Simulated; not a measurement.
# Cu2Si2Pr, PBE: a self-consistent calculation at fixed positions

Program: an electronic-structure code (development build), plane waves with its own PAW datasets. The cell is a known structure type with other elements put in, then strained and with its atoms displaced. It was generated, and needn't be a real material.

## Input

Lengths are in Å, energies in eV and positions fractional. Keys for the starting density, mixing and convergence are left out.

```yaml
crystal:
  lattice:
    - [0.011801, 3.968973, 0.006738]
    - [3.985631, 0.011801, 0.060047]
    - [1.922219, 1.981802, -5.080599]
  atoms:
    - { symbol: Cu, position: [0.764908, 0.215709, 0.50737] }
    - { symbol: Cu, position: [0.239995, 0.73869, 0.534122] }
    - { symbol: Si, position: [0.351287, 0.354007, 0.278776] }
    - { symbol: Si, position: [0.653794, 0.644968, 0.721472] }
    - { symbol: Pr, position: [0.99535, 0.02865, 0.997975] }
kpoints:
  mp_grid: { grid: [5, 5, 4], shift: [0.5, 0.0, 0.5] }
magnetization:
  spin_polarized: false
scf:
  occupations: { method: fermi_dirac }
  lower_state_search: "off"
hamiltonian:
  pseudopotentials: { kind: paw }
  xc: pbe
basis:
  ecutwfc: 420
```

## Result

- Free energy: -21458.0786 eV per cell, -4291.6157 eV per atom (its zero depends on the PAW datasets)
- Energy extrapolated to zero smearing: -21457.8651 eV per cell
- Valence electrons: 59
- k-points at the start of the run: 50
- Spin: not polarised

Electrons near each atom are the smooth valence density's integral over a sphere (radii in Å: Cu 1.40, Si 1.40, Pr 1.40). The spheres may overlap, only waves up to 11 Å⁻¹ are summed, and the values aren't ionic charges.

| Atom | Electrons |
|---|---|
| Cu 1 | 19.10 |
| Cu 2 | 19.09 |
| Si 3 | 3.57 |
| Si 4 | 3.82 |
| Pr 5 | 10.44 |

Long-wave Fourier components of the smooth valence density, as the integral over the cell of the density times exp(-iG·r), in electrons:

| h k l | d, Å | Re | Im |
|---|---|---|---|
| 0 0 1 | 5.112 | -25.4 | 4.58 |
| 0 1 0 | 3.751 | 7.29 | -1.02 |
| 1 0 0 | 3.704 | 7.67 | 0.22 |
| 1 0 1 | 3.696 | 4.94 | 0.32 |
| 0 1 1 | 3.675 | -0.18 | -1.30 |
| 1 1 1 | 2.820 | -21.5 | -0.65 |
| 1 -1 0 | 2.804 | -21.0 | 5.43 |
| 0 1 -1 | 2.629 | 5.98 | -0.79 |
| 1 0 -1 | 2.590 | 1.19 | -0.45 |
| 1 0 2 | 2.582 | 3.06 | 0.89 |
| 0 0 2 | 2.556 | 28.5 | -6.72 |
| 0 1 2 | 2.552 | 11.6 | -1.41 |
| 1 1 0 | 2.494 | 29.8 | 2.77 |
| 1 -1 1 | 2.478 | 28.9 | -6.63 |

This state isn't known to be the ground state. Spin polarisation was switched off, and a magnetic state may lie much lower.
